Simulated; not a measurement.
# CsHg, a composed functional: a self-consistent calculation at fixed positions

Program: an electronic-structure code (development build), plane waves with its own PAW datasets. The cell is a crystal's, with a point defect. It was generated, and needn't be a real material.

## Input

Lengths are in Å, energies in eV and positions fractional. Keys for the starting density, mixing and convergence are left out.

```yaml
crystal:
  lattice:
    - [4.166024, -0.052228, 0.008583]
    - [-0.052228, 4.171002, 0.006305]
    - [0.008583, 0.006305, 4.092634]
  atoms:
    - { symbol: Cs, position: [0.54939, 0.492735, 0.512341] }
    - { symbol: Hg, position: [0.019181, 0.988114, 0.021375] }
kpoints:
  mp_grid: { grid: [3, 3, 3], shift: [0, 0, 0] }
magnetization:
  spin_polarized: false
scf:
  occupations: { method: fermi_dirac, width: 0.0546 }
hamiltonian:
  pseudopotentials: { kind: paw }
  xc:
    exchange: pbe
    correlation: pbe
    exx: { coeff: 0.11, omega: 0.298 }
basis:
  ecutwfc: 420
```

## Result

The hybrid ran on the mesh above. Its free energy and density were then corrected to a 4×4×5 mesh, by adding the change that a PBE run showed between the two meshes.

- Free energy: -19487.8273 eV per cell, -9743.9136 eV per atom (its zero depends on the PAW datasets)
- Valence electrons: 29
- k-points at the start of the run: 14
- Spin: not polarised

Electrons near each atom are the smooth valence density's integral over a sphere (radii in Å: Cs 1.40, Hg 1.40). The spheres may overlap, only waves up to 11 Å⁻¹ are summed, and the values aren't ionic charges.

| Atom | Electrons |
|---|---|
| Cs 1 | 6.71 |
| Hg 2 | 18.57 |

Long-wave Fourier components of the smooth valence density, as its integral over the cell times exp(-iG·r), in electrons:

| h k l | d, Å | Re | Im |
|---|---|---|---|
| 0 1 0 | 4.170 | 10.6 | 0.94 |
| 1 0 0 | 4.165 | 10.8 | -0.38 |
| 0 0 1 | 4.093 | 10.5 | -1.68 |
| 1 -1 0 | 2.985 | 15.0 | -3.43 |
| 0 1 1 | 2.925 | 15.0 | -0.82 |
| 1 0 1 | 2.925 | 14.5 | -4.14 |
| 0 1 -1 | 2.916 | 14.7 | 2.88 |
| 1 0 -1 | 2.913 | 14.9 | -0.47 |
| 1 1 0 | 2.911 | 14.9 | -1.28 |
| 1 -1 1 | 2.412 | 7.98 | -2.55 |
| 1 -1 -1 | 2.410 | 8.40 | -0.15 |
| 1 1 1 | 2.378 | 8.23 | -1.23 |
| 1 1 -1 | 2.366 | 8.25 | 1.16 |
| 0 2 0 | 2.085 | 9.00 | 1.31 |

This state isn't known to be the ground state.
